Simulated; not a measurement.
# MoKRb2O6, a composed functional: a self-consistent calculation at fixed positions

Program: an electronic-structure code (development build), plane waves with its own PAW datasets. The cell is a known structure type with other elements put in, then strained and with its atoms displaced. It was generated, and needn't be a real material.

## Input

Lengths are in Å, energies in eV and positions fractional. Keys for the starting density, mixing and convergence are left out.

```yaml
crystal:
  lattice:
    - [-0.085432, 4.34114, 4.404808]
    - [4.044974, -0.030974, 4.35035]
    - [4.153307, 4.395014, -0.139306]
  atoms:
    - { symbol: Mo, position: [0.999886, 0.994899, 0.015735] }
    - { symbol: K, position: [0.496123, 0.485175, 0.499669] }
    - { symbol: Rb, position: [0.253116, 0.236922, 0.24396] }
    - { symbol: Rb, position: [0.745763, 0.731836, 0.749227] }
    - { symbol: O, position: [0.762911, 0.209561, 0.246093] }
    - { symbol: O, position: [0.234973, 0.761032, 0.230173] }
    - { symbol: O, position: [0.228844, 0.773756, 0.771428] }
    - { symbol: O, position: [0.788748, 0.228489, 0.759699] }
    - { symbol: O, position: [0.252895, 0.209862, 0.756922] }
    - { symbol: O, position: [0.784217, 0.769035, 0.220703] }
kpoints:
  mp_grid: { grid: [4, 4, 4], shift: [0.0, 0.5, 0.0] }
magnetization:
  spin_polarized: false
scf:
  occupations: { method: gaussian, width: 0.0136 }
  lower_state_search: "off"
hamiltonian:
  pseudopotentials: { kind: paw }
  xc: { exchange: { pbe: 0.78, b88: 0.22 }, correlation: pbe }
basis:
  ecutwfc: 420
```

## Result

- Free energy: -16440.9029 eV per cell, -1644.0903 eV per atom (its zero depends on the PAW datasets)
- Energy extrapolated to zero smearing: -16440.9017 eV per cell
- Valence electrons: 77
- k-points at the start of the run: 32
- Spin: not polarised

Electrons near each atom are the smooth valence density's integral over a sphere (radii in Å: Mo 1.40, K 1.40, Rb 1.40, O 0.95). The spheres may overlap, only waves up to 11 Å⁻¹ are summed, and the values aren't ionic charges.

| Atom | Electrons |
|---|---|
| Mo 1 | 13.36 |
| K 2 | 8.22 |
| Rb 3 | 7.48 |
| Rb 4 | 7.49 |
| O 5 | 5.63 |
| O 6 | 5.54 |
| O 7 | 5.53 |
| O 8 | 5.47 |
| O 9 | 5.47 |
| O 10 | 5.52 |

Long-wave Fourier components of the smooth valence density, as its integral over the cell times exp(-iG·r), in electrons:

| h k l | d, Å | Re | Im |
|---|---|---|---|
| 0 0 1 | 5.101 | 6.92 | -1.04 |
| 1 0 0 | 5.021 | 7.36 | -0.38 |
| 0 1 0 | 4.930 | 8.69 | -0.05 |
| 1 1 1 | 4.888 | 9.31 | -1.46 |
| 1 1 0 | 4.443 | 15.6 | 0.78 |
| 1 0 1 | 4.383 | 15.5 | -1.47 |
| 0 1 1 | 4.139 | 15.3 | 0.71 |
| 0 1 -1 | 3.150 | 13.2 | 3.22 |
| 1 0 -1 | 3.099 | 13.0 | 0.72 |
| 2 1 1 | 3.091 | 13.3 | 3.36 |
| 1 1 2 | 3.016 | 12.5 | 1.45 |
| 1 -1 0 | 3.002 | 12.6 | -1.84 |
| 1 2 1 | 2.963 | 12.7 | 1.45 |
| 1 1 -1 | 2.709 | -1.45 | 0.72 |

This state isn't known to be the ground state.
